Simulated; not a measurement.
# Ca3OSn, a composed functional: a self-consistent calculation at fixed positions

Program: an electronic-structure code (development build), plane waves with its own PAW datasets. The cell is a known structure type with other elements put in, at an estimated volume. It was generated, and needn't be a real material.

## Input

Lengths are in Å, energies in eV and positions fractional. Keys for the starting density, mixing and convergence are left out.

```yaml
crystal:
  lattice:
    - [4.878707, 0.0, 0.0]
    - [0.0, 4.878707, 0.0]
    - [0.0, 0.0, 4.878707]
  atoms:
    - { symbol: Ca, position: [0.0, 0.5, 0.5] }
    - { symbol: Ca, position: [0.5, 0.0, 0.5] }
    - { symbol: Ca, position: [0.5, 0.5, 0.0] }
    - { symbol: O, position: [0.5, 0.5, 0.5] }
    - { symbol: Sn, position: [0.0, 0.0, 0.0] }
kpoints:
  mp_grid: { grid: [2, 2, 2], shift: [0, 0, 0] }
magnetization:
  spin_polarized: false
scf:
  occupations: { method: fermi_dirac, width: 0.065 }
hamiltonian:
  pseudopotentials: { kind: paw }
  xc: { preset: r2scan0, exx: 0.277 }
basis:
  ecutwfc: 500
```

## Result

The hybrid ran on the mesh above. Its free energy and density were then corrected to a 4×4×4 mesh, by adding the change that an r2SCAN run showed between the two meshes.

- Free energy: -12077.5145 eV per cell, -2415.5029 eV per atom (its zero depends on the PAW datasets)
- Valence electrons: 50
- k-points at the start of the run: 4
- Spin: not polarised

Electrons near each atom are the smooth valence density's integral over a sphere (radii in Å: Ca 1.40, O 0.95, Sn 1.40). The spheres may overlap, only waves up to 11 Å⁻¹ are summed, and the values aren't ionic charges.

| Atom | Electrons |
|---|---|
| Ca 1 | 8.42 |
| Ca 2 | 8.42 |
| Ca 3 | 8.42 |
| O 4 | 5.70 |
| Sn 5 | 12.36 |

Long-wave Fourier components of the smooth valence density, as its integral over the cell times exp(-iG·r), in electrons:

| h k l | d, Å | Re | Im |
|---|---|---|---|
| 0 0 1 | 4.879 | -1.75 | 0.00 |
| 0 1 0 | 4.879 | -1.75 | 0.00 |
| 1 0 0 | 4.879 | -1.75 | 0.00 |
| 0 1 1 | 3.450 | 7.97 | 0.00 |
| 0 1 -1 | 3.450 | 7.97 | 0.00 |
| 1 0 1 | 3.450 | 7.97 | 0.00 |
| 1 0 -1 | 3.450 | 7.97 | 0.00 |
| 1 1 0 | 3.450 | 7.97 | 0.00 |
| 1 -1 0 | 3.450 | 7.97 | 0.00 |
| 1 1 1 | 2.817 | 19.1 | 0.00 |
| 1 1 -1 | 2.817 | 19.1 | 0.00 |
| 1 -1 1 | 2.817 | 19.1 | 0.00 |
| 1 -1 -1 | 2.817 | 19.1 | 0.00 |
| 0 0 2 | 2.439 | 24.3 | 0.00 |

This state isn't known to be the ground state.
